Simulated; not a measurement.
# NbLiK2F6, PBE +U: a self-consistent calculation at fixed positions

Program: an electronic-structure code (development build), plane waves with its own PAW datasets. The cell is a known structure type with other elements put in, at an estimated volume. It was generated, and needn't be a real material.

## Input

Lengths are in Å, energies in eV and positions fractional. Keys for the starting density, mixing and convergence are left out.

```yaml
crystal:
  lattice:
    - [0.0, 4.06907881, 4.06907881]
    - [4.06907881, 0.0, 4.06907881]
    - [4.06907881, 4.06907881, 0.0]
  atoms:
    - { symbol: Nb, position: [0.0, 0.0, 0.0], spin: 2.0 }
    - { symbol: Li, position: [0.5, 0.5, 0.5] }
    - { symbol: K, position: [0.25, 0.25, 0.25] }
    - { symbol: K, position: [0.75, 0.75, 0.75] }
    - { symbol: F, position: [0.751899766, 0.248100234, 0.248100234] }
    - { symbol: F, position: [0.248100234, 0.751899766, 0.751899766] }
    - { symbol: F, position: [0.248100234, 0.751899766, 0.248100234] }
    - { symbol: F, position: [0.751899766, 0.248100234, 0.751899766] }
    - { symbol: F, position: [0.248100234, 0.248100234, 0.751899766] }
    - { symbol: F, position: [0.751899766, 0.751899766, 0.248100234] }
kpoints:
  mp_grid: { grid: [4, 4, 4], shift: [0.0, 0.0, 0.0] }
magnetization:
  spin_polarized: true
scf:
  occupations: { method: fermi_dirac }
hamiltonian:
  pseudopotentials: { kind: paw }
  xc: pbe
  hubbard:
    projectors: all-electron-ortho-atomic
    sites: [{ species: Nb, l: d, u_eff: 3.24 }]
basis:
  ecutwfc: 420
```

## Result

- Free energy: -12691.7163 eV per cell, -1269.1716 eV per atom (its zero depends on the PAW datasets)
- Energy extrapolated to zero smearing: -12691.7162 eV per cell
- Valence electrons: 76
- k-points at the start of the run: 36 (the crystal's symmetry wasn't imposed)
- Spin: collinear
- Total spin moment of the cell: about 2.0 μB

Electrons near each atom are the smooth valence density's integral over a sphere (radii in Å: Nb 1.40, Li 1.40, K 1.40, F 0.96). The spheres may overlap, only waves up to 11 Å⁻¹ are summed, and the values aren't ionic charges. The spin moments are the program's own, from other spheres that don't overlap.

| Atom | Electrons | Spin moment, μB |
|---|---|---|
| Nb 1 | 11.88 | 0.95 |
| Li 2 | 3.28 | 0.00 |
| K 3 | 7.83 | 0.00 |
| K 4 | 7.83 | 0.00 |
| F 5 | 6.76 | 0.03 |
| F 6 | 6.76 | 0.03 |
| F 7 | 6.76 | 0.03 |
| F 8 | 6.76 | 0.03 |
| F 9 | 6.76 | 0.03 |
| F 10 | 6.76 | 0.03 |

Eigenvalues of the Hubbard occupation matrices (spin up; spin down):

- Nb 1 4d: 0.15 0.22 0.22 0.98 0.98; 0.12 0.12 0.13 0.21 0.21

Long-wave Fourier components of the smooth valence density, as its integral over the cell times exp(-iG·r), in electrons:

| h k l | d, Å | Re | Im |
|---|---|---|---|
| 0 0 1 | 4.699 | 7.65 | 0.00 |
| 0 1 0 | 4.699 | 7.72 | 0.00 |
| 1 0 0 | 4.699 | 7.65 | 0.00 |
| 1 1 1 | 4.699 | 7.65 | 0.00 |
| 0 1 1 | 4.069 | 10.7 | 0.00 |
| 1 0 1 | 4.069 | 10.7 | 0.00 |
| 1 1 0 | 4.069 | 10.7 | 0.00 |
| 0 1 -1 | 2.877 | 7.32 | 0.00 |
| 1 0 -1 | 2.877 | 7.11 | 0.00 |
| 1 1 2 | 2.877 | 7.11 | 0.00 |
| 1 2 1 | 2.877 | 7.32 | 0.00 |
| 1 -1 0 | 2.877 | 7.32 | 0.00 |
| 2 1 1 | 2.877 | 7.11 | 0.00 |
| 0 1 2 | 2.454 | 3.45 | 0.00 |

This state isn't known to be the ground state.
